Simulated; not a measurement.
# Y2Pb2O6, r2SCAN: a self-consistent calculation at fixed positions

Program: an electronic-structure code (development build), plane waves with its own PAW datasets. The cell is a known structure type with other elements put in, then strained and with its atoms displaced. It was generated, and needn't be a real material.

## Input

Lengths are in Å, energies in eV and positions fractional. Keys for the starting density, mixing and convergence are left out.

```yaml
crystal:
  lattice:
    - [2.063818, 3.421227, -0.029943]
    - [-2.064301, 3.421505, -0.015773]
    - [-0.040508, -0.075454, 11.624924]
  atoms:
    - { symbol: "Y", position: [0.994933, 0.997164, 0.998362] }
    - { symbol: "Y", position: [0.013598, 0.987643, 0.501322] }
    - { symbol: Pb, position: [0.341277, 0.331785, 0.249635] }
    - { symbol: Pb, position: [0.668986, 0.676455, 0.748319] }
    - { symbol: O, position: [0.999486, 0.002076, 0.252837] }
    - { symbol: O, position: [0.002741, 0.006513, 0.747416] }
    - { symbol: O, position: [0.348602, 0.314614, 0.078619] }
    - { symbol: O, position: [0.659749, 0.661589, 0.576103] }
    - { symbol: O, position: [0.338059, 0.331485, 0.425185] }
    - { symbol: O, position: [0.656484, 0.676667, 0.925315] }
kpoints:
  mp_grid: { grid: [5, 5, 2], shift: [0.5, 0.5, 0.5] }
magnetization:
  spin_polarized: false
scf:
  occupations: { method: fermi_dirac, width: 0.0325 }
  lower_state_search: "off"
hamiltonian:
  pseudopotentials: { kind: paw }
  xc: r2scan
basis:
  ecutwfc: 500
```

## Result

- Free energy: -34977.9120 eV per cell, -3497.7912 eV per atom (its zero depends on the PAW datasets)
- Energy extrapolated to zero smearing: -34977.9064 eV per cell
- Valence electrons: 86
- k-points at the start of the run: 25
- Spin: not polarised

Electrons near each atom are the smooth valence density's integral over a sphere (radii in Å: Y 1.40, Pb 1.40, O 0.95). The spheres may overlap, only waves up to 11 Å⁻¹ are summed, and the values aren't ionic charges.

| Atom | Electrons |
|---|---|
| Y 1 | 8.59 |
| Y 2 | 8.59 |
| Pb 3 | 12.26 |
| Pb 4 | 12.25 |
| O 5 | 5.60 |
| O 6 | 5.61 |
| O 7 | 5.73 |
| O 8 | 5.73 |
| O 9 | 5.71 |
| O 10 | 5.71 |

Long-wave Fourier components of the smooth valence density, as its integral over the cell times exp(-iG·r), in electrons:

| h k l | d, Å | Re | Im |
|---|---|---|---|
| 0 0 1 | 11.624 | -0.36 | 0.11 |
| 0 0 2 | 5.812 | -4.03 | -0.44 |
| 0 0 3 | 3.875 | 0.52 | 0.32 |
| 0 1 0 | 3.535 | 4.70 | 0.32 |
| 1 0 0 | 3.534 | 2.19 | -0.04 |
| 1 1 0 | 3.421 | 3.43 | 0.21 |
| 1 0 -1 | 3.393 | 21.4 | 0.14 |
| 0 1 -1 | 3.383 | 23.3 | -0.69 |
| 0 1 1 | 3.381 | -21.9 | -0.05 |
| 1 0 1 | 3.369 | -22.1 | 1.41 |
| 1 1 -1 | 3.294 | -22.5 | 0.95 |
| 1 1 1 | 3.270 | 21.3 | -0.12 |
| 1 0 -2 | 3.037 | 3.03 | -0.71 |
| 0 1 -2 | 3.021 | 3.75 | 0.42 |

This state isn't known to be the ground state.
